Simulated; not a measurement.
# MnInNi2, r2SCAN +U with spin-orbit coupling: a self-consistent calculation at fixed positions

Program: an electronic-structure code (development build), plane waves with its own PAW datasets. The cell matches entry 1537968 of the Crystallography Open Database, at 1.023 times its volume per atom.

## Input

Lengths are in Å, energies in eV and positions fractional. Keys for the starting density, mixing and convergence are left out.

```yaml
crystal:
  lattice:
    - [0.0, 3.060626, 3.060626]
    - [3.060626, 0.0, 3.060626]
    - [3.060626, 3.060626, 0.0]
  atoms:
    - { symbol: Mn, position: [0.5, 0.5, 0.5] }
    - { symbol: In, position: [0.0, 0.0, 0.0] }
    - { symbol: Ni, position: [0.25, 0.25, 0.25] }
    - { symbol: Ni, position: [0.75, 0.75, 0.75] }
kpoints:
  mp_grid: { grid: [5, 5, 5], shift: [0.0, 0.0, 0.0] }
magnetization:
  noncollinear: true
  spin_orbit: true
scf:
  occupations: { method: methfessel_paxton, width: 0.0338 }
hamiltonian:
  pseudopotentials: { kind: paw_fr }
  xc: r2scan
  hubbard:
    projectors: all-electron-ortho-atomic
    sites: [{ species: Ni, l: d, u_eff: 6.24 }]
basis:
  ecutwfc: 500
```

## Result

- Free energy: -21185.1275 eV per cell, -5296.2819 eV per atom (its zero depends on the PAW datasets)
- Energy extrapolated to zero smearing: -21185.1273 eV per cell
- Valence electrons: 64
- k-points at the start of the run: 63 (the crystal's symmetry wasn't imposed)
- Spin: spinor wavefunctions, with every site's spin moment under 0.01 μB

Electrons near each atom are the smooth valence density's integral over a sphere (radii in Å: Mn 1.40, In 1.40, Ni 1.38). The spheres may overlap, only waves up to 11 Å⁻¹ are summed, and the values aren't ionic charges.

| Atom | Electrons |
|---|---|
| Mn 1 | 14.29 |
| In 2 | 11.69 |
| Ni 3 | 17.70 |
| Ni 4 | 17.70 |

Eigenvalues of the Hubbard occupation matrices (spin and orbital together):

- Ni 3 3d: 0.88 0.88 0.89 0.89 0.90 0.90 0.95 0.95 0.96 0.96
- Ni 4 3d: 0.88 0.88 0.89 0.89 0.90 0.90 0.95 0.95 0.96 0.96

Long-wave Fourier components of the smooth valence density, as its integral over the cell times exp(-iG·r), in electrons:

| h k l | d, Å | Re | Im |
|---|---|---|---|
| 0 1 0 | 3.534 | -2.75 | 0.00 |
| 1 0 0 | 3.534 | -2.75 | 0.00 |
| 0 0 1 | 3.534 | -2.75 | 0.00 |
| 1 1 1 | 3.534 | -2.75 | 0.00 |
| 0 1 1 | 3.061 | -9.60 | 0.00 |
| 1 0 1 | 3.061 | -9.62 | 0.00 |
| 1 1 0 | 3.061 | -9.60 | 0.00 |
| 1 -1 0 | 2.164 | 35.8 | 0.00 |
| 0 1 -1 | 2.164 | 35.8 | 0.00 |
| 1 0 -1 | 2.164 | 35.9 | 0.00 |
| 1 2 1 | 2.164 | 35.9 | 0.00 |
| 2 1 1 | 2.164 | 35.8 | 0.00 |
| 1 1 2 | 2.164 | 35.8 | 0.00 |
| 0 2 1 | 1.846 | -2.64 | 0.00 |

A later search on this cell and these settings reached a state 1029 meV per atom lower, so the state above isn't the ground state.
